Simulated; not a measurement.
# Zr2Si4, r2SCAN0: a self-consistent calculation at fixed positions

Program: an electronic-structure code (development build), plane waves with its own PAW datasets. The cell is strained, with displaced atoms. It was generated, and needn't be a real material.

## Input

Lengths are in Å, energies in eV and positions fractional. Keys for the starting density, mixing and convergence are left out.

```yaml
crystal:
  lattice:
    - [3.92877, -0.131557, -0.072945]
    - [2.222725, -7.399637, 0.235424]
    - [0.071964, 0.1366, -3.615584]
  atoms:
    - { symbol: Zr, position: [0.142839, 0.766825, 0.754915] }
    - { symbol: Zr, position: [0.910078, 0.216585, 0.260728] }
    - { symbol: Si, position: [0.70773, 0.495163, 0.78311] }
    - { symbol: Si, position: [0.208055, 0.493789, 0.223465] }
    - { symbol: Si, position: [0.315062, 0.293686, 0.764148] }
    - { symbol: Si, position: [0.670709, 0.703473, 0.248354] }
kpoints:
  mp_grid: { grid: [3, 2, 3], shift: [0, 0, 0] }
magnetization:
  spin_polarized: false
scf:
  occupations: { method: fermi_dirac }
hamiltonian:
  pseudopotentials: { kind: paw }
  xc: r2scan0
basis:
  ecutwfc: 500
```

## Result

The hybrid ran on the mesh above. Its free energy and density were then corrected to a 5×3×5 mesh, by adding the change that an r2SCAN run showed between the two meshes.

- Free energy: -10942.2883 eV per cell, -1823.7147 eV per atom (its zero depends on the PAW datasets)
- Valence electrons: 40
- k-points at the start of the run: 10
- Spin: not polarised

Electrons near each atom are the smooth valence density's integral over a sphere (radii in Å: Zr 1.40, Si 1.40). The spheres may overlap, only waves up to 11 Å⁻¹ are summed, and the values aren't ionic charges.

| Atom | Electrons |
|---|---|
| Zr 1 | 10.21 |
| Zr 2 | 10.16 |
| Si 3 | 4.13 |
| Si 4 | 4.21 |
| Si 5 | 3.97 |
| Si 6 | 3.93 |

Long-wave Fourier components of the smooth valence density, as its integral over the cell times exp(-iG·r), in electrons:

| h k l | d, Å | Re | Im |
|---|---|---|---|
| 0 1 0 | 7.305 | -5.02 | -0.05 |
| 1 1 0 | 3.854 | 8.86 | -1.53 |
| 1 0 0 | 3.720 | 9.15 | -1.89 |
| 0 2 0 | 3.652 | -13.2 | -1.25 |
| 0 0 1 | 3.606 | 0.55 | 0.03 |
| 0 1 -1 | 3.337 | 9.62 | 1.14 |
| 1 2 0 | 3.165 | -4.37 | 0.63 |
| 0 1 1 | 3.139 | -10.4 | -0.09 |
| 1 -1 0 | 2.953 | -4.22 | 1.60 |
| 0 2 -1 | 2.671 | 4.02 | 0.59 |
| 1 0 1 | 2.670 | 6.40 | -1.86 |
| 1 1 1 | 2.662 | -6.09 | 1.52 |
| 1 1 -1 | 2.605 | 5.49 | -0.76 |
| 1 0 -1 | 2.515 | -6.29 | 1.03 |

This state isn't known to be the ground state.
